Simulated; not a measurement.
# F6FeSn, r2SCAN +U: a self-consistent calculation at fixed positions

Program: an electronic-structure code (development build), plane waves with its own PAW datasets. The cell matches entry 1537432 of the Crystallography Open Database, at 1.026 times its volume per atom.

## Input

Lengths are in Å, energies in eV and positions fractional. Keys for the starting density, mixing and convergence are left out.

```yaml
crystal:
  lattice:
    - [2.65752871, 1.53432697, 4.72774862]
    - [-2.65752871, 1.53432697, 4.72774862]
    - [0.0, -3.06865395, 4.72774862]
  atoms:
    - { symbol: F, position: [0.421, 0.809, 0.019] }
    - { symbol: F, position: [0.019, 0.421, 0.809] }
    - { symbol: F, position: [0.809, 0.019, 0.421] }
    - { symbol: F, position: [0.579, 0.191, 0.981] }
    - { symbol: F, position: [0.981, 0.579, 0.191] }
    - { symbol: F, position: [0.191, 0.981, 0.579] }
    - { symbol: Fe, position: [0.5, 0.5, 0.5] }
    - { symbol: Sn, position: [0.0, 0.0, 0.0] }
kpoints:
  mp_grid: { grid: [4, 4, 4], shift: [0.0, 0.0, 0.0] }
magnetization:
  spin_polarized: true
scf:
  occupations: { method: fermi_dirac }
hamiltonian:
  pseudopotentials: { kind: paw }
  xc: r2scan
  hubbard:
    projectors: all-electron-ortho-atomic
    sites: [{ species: Fe, l: d, u_eff: 5.45 }]
basis:
  ecutwfc: 500
```

## Result

- Free energy: -15383.8250 eV per cell, -1922.9781 eV per atom (its zero depends on the PAW datasets)
- Energy extrapolated to zero smearing: -15383.8250 eV per cell
- Valence electrons: 72
- k-points at the start of the run: 36 (the crystal's symmetry wasn't imposed)
- Spin: collinear
- Total spin moment of the cell: about 4.0 μB

Electrons near each atom are the smooth valence density's integral over a sphere (radii in Å: F 0.96, Fe 1.40, Sn 1.40). The spheres may overlap, only waves up to 11 Å⁻¹ are summed, and the values aren't ionic charges. The spin moments are the program's own, from other spheres that don't overlap.

| Atom | Electrons | Spin moment, μB |
|---|---|---|
| F 1 | 6.71 | 0.00 |
| F 2 | 6.71 | 0.00 |
| F 3 | 6.71 | 0.00 |
| F 4 | 6.71 | 0.00 |
| F 5 | 6.71 | 0.00 |
| F 6 | 6.71 | 0.00 |
| Fe 7 | 14.32 | 3.75 |
| Sn 8 | 12.51 | 0.00 |

Eigenvalues of the Hubbard occupation matrices (spin up; spin down):

- Fe 7 3d: 1.00 1.00 1.00 1.00 1.00; 0.01 0.01 0.03 0.03 1.00

Long-wave Fourier components of the smooth valence density, as its integral over the cell times exp(-iG·r), in electrons:

| h k l | d, Å | Re | Im |
|---|---|---|---|
| 1 1 1 | 4.728 | -2.51 | 0.00 |
| 0 0 1 | 4.378 | 3.14 | 0.00 |
| 0 1 0 | 4.378 | 3.19 | 0.00 |
| 1 0 0 | 4.378 | 3.18 | 0.00 |
| 1 1 0 | 3.861 | 17.8 | 0.00 |
| 1 0 1 | 3.861 | 17.7 | 0.00 |
| 0 1 1 | 3.861 | 17.7 | 0.00 |
| 1 1 2 | 2.809 | 21.9 | 0.00 |
| 2 1 1 | 2.809 | 21.9 | 0.00 |
| 1 2 1 | 2.809 | 21.9 | 0.00 |
| 0 1 -1 | 2.658 | 4.21 | 0.00 |
| 1 0 -1 | 2.658 | 4.21 | 0.00 |
| 1 -1 0 | 2.658 | 4.09 | 0.00 |
| 2 2 1 | 2.415 | -7.87 | 0.00 |

This state isn't known to be the ground state.
